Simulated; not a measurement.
# I6Cs2Sn, PBE with spin-orbit coupling: a self-consistent calculation at fixed positions

Program: an electronic-structure code (development build), plane waves with its own PAW datasets. The cell matches entry 4335642 of the Crystallography Open Database, at 1.018 times its volume per atom.

## Input

Lengths are in Å, energies in eV and positions fractional. Keys for the starting density, mixing and convergence are left out.

```yaml
crystal:
  lattice:
    - [0.0, 5.848467, 5.848467]
    - [5.848467, 0.0, 5.848467]
    - [5.848467, 5.848467, 0.0]
  atoms:
    - { symbol: I, position: [0.75464, 0.24536, 0.24536] }
    - { symbol: I, position: [0.24536, 0.75464, 0.24536] }
    - { symbol: I, position: [0.24536, 0.75464, 0.75464] }
    - { symbol: I, position: [0.75464, 0.24536, 0.75464] }
    - { symbol: I, position: [0.24536, 0.24536, 0.75464] }
    - { symbol: I, position: [0.75464, 0.75464, 0.24536] }
    - { symbol: Cs, position: [0.25, 0.25, 0.25] }
    - { symbol: Cs, position: [0.75, 0.75, 0.75] }
    - { symbol: Sn, position: [0.0, 0.0, 0.0] }
kpoints:
  mp_grid: { grid: [3, 3, 3], shift: [0.0, 0.0, 0.0] }
magnetization:
  noncollinear: true
  spin_orbit: true
scf:
  occupations: { method: fermi_dirac }
hamiltonian:
  pseudopotentials: { kind: paw_fr }
  xc: pbe
basis:
  ecutwfc: 420
```

## Result

- Free energy: -62480.4382 eV per cell, -6942.2709 eV per atom (its zero depends on the PAW datasets)
- Energy extrapolated to zero smearing: -62480.4231 eV per cell
- Valence electrons: 134
- k-points at the start of the run: 4
- Spin: spinor wavefunctions, with every site's spin moment under 0.01 μB

Electrons near each atom are the smooth valence density's integral over a sphere (radii in Å: I 1.40, Cs 1.40, Sn 1.40). The spheres may overlap, only waves up to 11 Å⁻¹ are summed, and the values aren't ionic charges.

| Atom | Electrons |
|---|---|
| I 1 | 15.09 |
| I 2 | 15.09 |
| I 3 | 15.09 |
| I 4 | 15.09 |
| I 5 | 15.09 |
| I 6 | 15.09 |
| Cs 7 | 6.67 |
| Cs 8 | 6.67 |
| Sn 9 | 12.11 |

Long-wave Fourier components of the smooth valence density, as its integral over the cell times exp(-iG·r), in electrons:

| h k l | d, Å | Re | Im |
|---|---|---|---|
| 0 0 1 | 6.753 | 14.8 | 0.00 |
| 0 1 0 | 6.753 | 14.8 | 0.00 |
| 1 0 0 | 6.753 | 14.8 | 0.00 |
| 1 1 1 | 6.753 | 14.8 | 0.00 |
| 0 1 1 | 5.848 | 28.0 | 0.00 |
| 1 0 1 | 5.848 | 28.0 | 0.00 |
| 1 1 0 | 5.848 | 28.0 | 0.00 |
| 1 2 1 | 4.136 | -5.70 | 0.00 |
| 2 1 1 | 4.136 | -5.70 | 0.00 |
| 0 1 -1 | 4.136 | -5.70 | 0.00 |
| 1 0 -1 | 4.136 | -5.70 | 0.00 |
| 1 1 2 | 4.136 | -5.70 | 0.00 |
| 1 -1 0 | 4.136 | -5.70 | 0.00 |
| 0 1 2 | 3.527 | 8.45 | 0.00 |

This state isn't known to be the ground state.
